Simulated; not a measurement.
# Sr2Mg2Pb8, PBE with spin-orbit coupling: a self-consistent calculation at fixed positions

Program: an electronic-structure code (development build), plane waves with its own PAW datasets. The cell is a known structure type with other elements put in, then strained and with its atoms displaced. It was generated, and needn't be a real material.

## Input

Lengths are in Å, energies in eV and positions fractional. Keys for the starting density, mixing and convergence are left out.

```yaml
crystal:
  lattice:
    - [4.999689, 0.025807, -0.028847]
    - [2.452359, -9.164522, 0.098733]
    - [0.041311, 0.088069, -7.202767]
  atoms:
    - { symbol: Sr, position: [0.344765, 0.325369, 0.950656] }
    - { symbol: Sr, position: [0.682216, 0.683291, 0.437395] }
    - { symbol: Mg, position: [0.943284, 0.161426, 0.418072] }
    - { symbol: Mg, position: [0.08445, 0.826541, 0.912637] }
    - { symbol: Pb, position: [0.830305, 0.316839, 0.687469] }
    - { symbol: Pb, position: [0.171376, 0.673841, 0.208145] }
    - { symbol: Pb, position: [0.030906, 0.941718, 0.57906] }
    - { symbol: Pb, position: [0.946241, 0.075243, 0.047949] }
    - { symbol: Pb, position: [0.778964, 0.403456, 0.20853] }
    - { symbol: Pb, position: [0.22085, 0.609965, 0.711165] }
    - { symbol: Pb, position: [0.449971, 0.165163, 0.367429] }
    - { symbol: Pb, position: [0.581075, 0.80973, 0.873463] }
kpoints:
  mp_grid: { grid: [4, 2, 3], shift: [0.0, 0.5, 0.0] }
magnetization:
  noncollinear: true
  spin_orbit: true
scf:
  occupations: { method: cold, width: 0.2513 }
hamiltonian:
  pseudopotentials: { kind: paw_fr }
  xc: pbe
basis:
  ecutwfc: 420
```

## Result

- Free energy: -106491.5890 eV per cell, -8874.2991 eV per atom (its zero depends on the PAW datasets)
- Energy extrapolated to zero smearing: -106491.5928 eV per cell
- Valence electrons: 152
- k-points at the start of the run: 12
- Spin: spinor wavefunctions, with every site's spin moment under 0.01 μB

Electrons near each atom are the smooth valence density's integral over a sphere (radii in Å: Sr 1.40, Mg 1.40, Pb 1.40). The spheres may overlap, only waves up to 11 Å⁻¹ are summed, and the values aren't ionic charges.

| Atom | Electrons |
|---|---|
| Sr 1 | 8.15 |
| Sr 2 | 8.18 |
| Mg 3 | 9.84 |
| Mg 4 | 9.82 |
| Pb 5 | 12.24 |
| Pb 6 | 12.22 |
| Pb 7 | 12.26 |
| Pb 8 | 12.22 |
| Pb 9 | 12.21 |
| Pb 10 | 12.25 |
| Pb 11 | 12.21 |
| Pb 12 | 12.23 |

Long-wave Fourier components of the smooth valence density, as its integral over the cell times exp(-iG·r), in electrons:

| h k l | d, Å | Re | Im |
|---|---|---|---|
| 0 1 0 | 9.175 | 4.70 | 0.73 |
| 0 0 1 | 7.201 | 0.03 | 1.04 |
| 0 1 -1 | 5.733 | 13.8 | 7.00 |
| 0 1 1 | 5.598 | -16.8 | 11.1 |
| 1 0 0 | 4.836 | 23.7 | 2.59 |
| 1 1 0 | 4.811 | 32.9 | 0.82 |
| 0 2 0 | 4.588 | -23.0 | -4.90 |
| 1 0 1 | 4.047 | 4.29 | -4.25 |
| 1 1 1 | 4.009 | -1.25 | 10.3 |
| 1 1 -1 | 3.992 | 2.70 | 2.99 |
| 1 0 -1 | 3.983 | -7.27 | -8.81 |
| 0 2 -1 | 3.913 | 20.9 | 19.6 |
| 1 -1 0 | 3.890 | -6.01 | 1.16 |
| 1 2 0 | 3.852 | -4.67 | -1.48 |

This state isn't known to be the ground state.
